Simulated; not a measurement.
# AuCl2GaMn3C, r2SCAN +U: a self-consistent calculation at fixed positions

Program: an electronic-structure code (development build), plane waves with its own PAW datasets. The cell is a stack of two films. It was generated, and needn't be a real material.

## Input

Lengths are in Å, energies in eV and positions fractional. Keys for the starting density, mixing and convergence are left out.

```yaml
crystal:
  lattice:
    - [3.879923, -0.036118, -0.002616]
    - [-0.98257, 3.554297, -0.023402]
    - [-0.006992, -0.068748, 10.304901]
  atoms:
    - { symbol: Au, position: [0.112953, 0.141865, 0.248406] }
    - { symbol: Cl, position: [0.396155, 0.781395, 0.401544] }
    - { symbol: Cl, position: [0.752778, 0.464648, 0.140287] }
    - { symbol: Ga, position: [0.102063, 0.572304, 0.86542] }
    - { symbol: Mn, position: [0.068812, 0.108186, 0.643939] }
    - { symbol: Mn, position: [0.585753, 0.558802, 0.631359] }
    - { symbol: Mn, position: [0.580245, 0.067108, 0.864883] }
    - { symbol: C, position: [0.563171, 0.034864, 0.625253] }
kpoints:
  mp_grid: { grid: [5, 5, 2], shift: [0.0, 0.0, 0.5] }
magnetization:
  spin_polarized: false
scf:
  occupations: { method: fermi_dirac }
  lower_state_search: "off"
hamiltonian:
  pseudopotentials: { kind: paw }
  xc: r2scan
  hubbard:
    projectors: all-electron-ortho-atomic
    sites: [{ species: Mn, l: d, u_eff: 6.15 }]
basis:
  ecutwfc: 500
```

## Result

- Free energy: -31063.7316 eV per cell, -3882.9664 eV per atom (its zero depends on the PAW datasets)
- Energy extrapolated to zero smearing: -31063.6853 eV per cell
- Valence electrons: 95
- k-points at the start of the run: 25
- Spin: not polarised

Electrons near each atom are the smooth valence density's integral over a sphere (radii in Å: Au 1.40, Cl 1.28, Ga 1.40, Mn 1.40, C 1.06). The spheres may overlap, only waves up to 11 Å⁻¹ are summed, and the values aren't ionic charges.

| Atom | Electrons |
|---|---|
| Au 1 | 17.77 |
| Cl 2 | 6.21 |
| Cl 3 | 6.26 |
| Ga 4 | 12.15 |
| Mn 5 | 15.01 |
| Mn 6 | 15.35 |
| Mn 7 | 14.30 |
| C 8 | 4.07 |

Eigenvalues of the Hubbard occupation matrices (for one spin):

- Mn 5 3d: 0.04 0.19 0.80 0.89 0.96
- Mn 6 3d: 0.06 0.24 0.75 0.85 0.97
- Mn 7 3d: 0.04 0.05 0.85 0.95 0.97

Long-wave Fourier components of the smooth valence density, as its integral over the cell times exp(-iG·r), in electrons:

| h k l | d, Å | Re | Im |
|---|---|---|---|
| 0 0 1 | 10.304 | -4.60 | 17.7 |
| 0 0 2 | 5.152 | -22.4 | -5.47 |
| 1 0 0 | 3.730 | 2.77 | -5.40 |
| 0 1 0 | 3.545 | 7.54 | -11.1 |
| 1 0 -1 | 3.513 | 11.4 | 13.2 |
| 1 0 1 | 3.502 | -4.23 | -8.02 |
| 0 0 3 | 3.435 | 0.92 | 32.2 |
| 0 1 -1 | 3.366 | 2.97 | 1.29 |
| 0 1 1 | 3.338 | -7.39 | -5.32 |
| 1 0 -2 | 3.028 | -18.9 | 9.66 |
| 1 -1 0 | 3.018 | 7.03 | 4.87 |
| 1 0 2 | 3.014 | -3.37 | 4.19 |
| 0 1 -2 | 2.939 | -0.88 | 7.08 |
| 0 1 2 | 2.902 | -14.5 | 15.8 |

This state isn't known to be the ground state.
